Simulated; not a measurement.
# Ga2, PBE: a self-consistent calculation at fixed positions

Program: an electronic-structure code (development build), plane waves with its own PAW datasets. The system is an isolated atom, molecule or cluster in a periodic box.

## Input

Lengths are in Å, energies in eV and positions fractional. Keys for the starting density, mixing and convergence are left out.

```yaml
crystal:
  lattice:
    - [8.009883, 0.0, 0.0]
    - [0.0, 9.324487, 0.0]
    - [0.0, 0.0, 9.617447]
  atoms:
    - { symbol: Ga, position: [0.426503, 0.97841, 0.614031] }
    - { symbol: Ga, position: [0.220907, 0.820052, 0.461887] }
kpoints:
  mp_grid: { grid: [1, 1, 1], shift: [0.0, 0.0, 0.0] }
magnetization:
  spin_polarized: false
scf:
  occupations: { method: fermi_dirac }
  lower_state_search: "off"
hamiltonian:
  pseudopotentials: { kind: paw }
  xc: pbe
basis:
  ecutwfc: 420
```

## Result

- Free energy: -7562.1695 eV per cell, -3781.0848 eV per atom (its zero depends on the PAW datasets)
- Energy extrapolated to zero smearing: -7561.9839 eV per cell
- Valence electrons: 26
- k-points at the start of the run: 1
- Spin: not polarised

Electrons near each atom are the smooth valence density's integral over a sphere (radii in Å: Ga 1.40). The spheres may overlap, only waves up to 11 Å⁻¹ are summed, and the values aren't ionic charges.

| Atom | Electrons |
|---|---|
| Ga 1 | 11.60 |
| Ga 2 | 11.60 |

Long-wave Fourier components of the smooth valence density, as its integral over the cell times exp(-iG·r), in electrons:

| h k l | d, Å | Re | Im |
|---|---|---|---|
| 0 0 1 | 9.617 | -21.3 | 5.19 |
| 0 1 0 | 9.325 | 17.5 | 12.8 |
| 1 0 0 | 8.010 | -8.65 | -17.3 |
| 0 1 1 | 6.695 | -12.2 | -5.08 |
| 0 1 -1 | 6.695 | -15.2 | -18.1 |
| 1 0 1 | 6.155 | 6.46 | 7.64 |
| 1 0 -1 | 6.155 | 5.12 | 22.4 |
| 1 1 0 | 6.076 | 1.62 | -9.43 |
| 1 -1 0 | 6.076 | -20.5 | -10.5 |
| 1 1 1 | 5.137 | -0.07 | -1.09 |
| 1 1 -1 | 5.137 | -6.97 | 16.1 |
| 1 -1 1 | 5.137 | 17.6 | 4.23 |
| 1 -1 -1 | 5.137 | 16.0 | 13.9 |
| 0 0 2 | 4.809 | 11.2 | -5.79 |

This state isn't known to be the ground state.
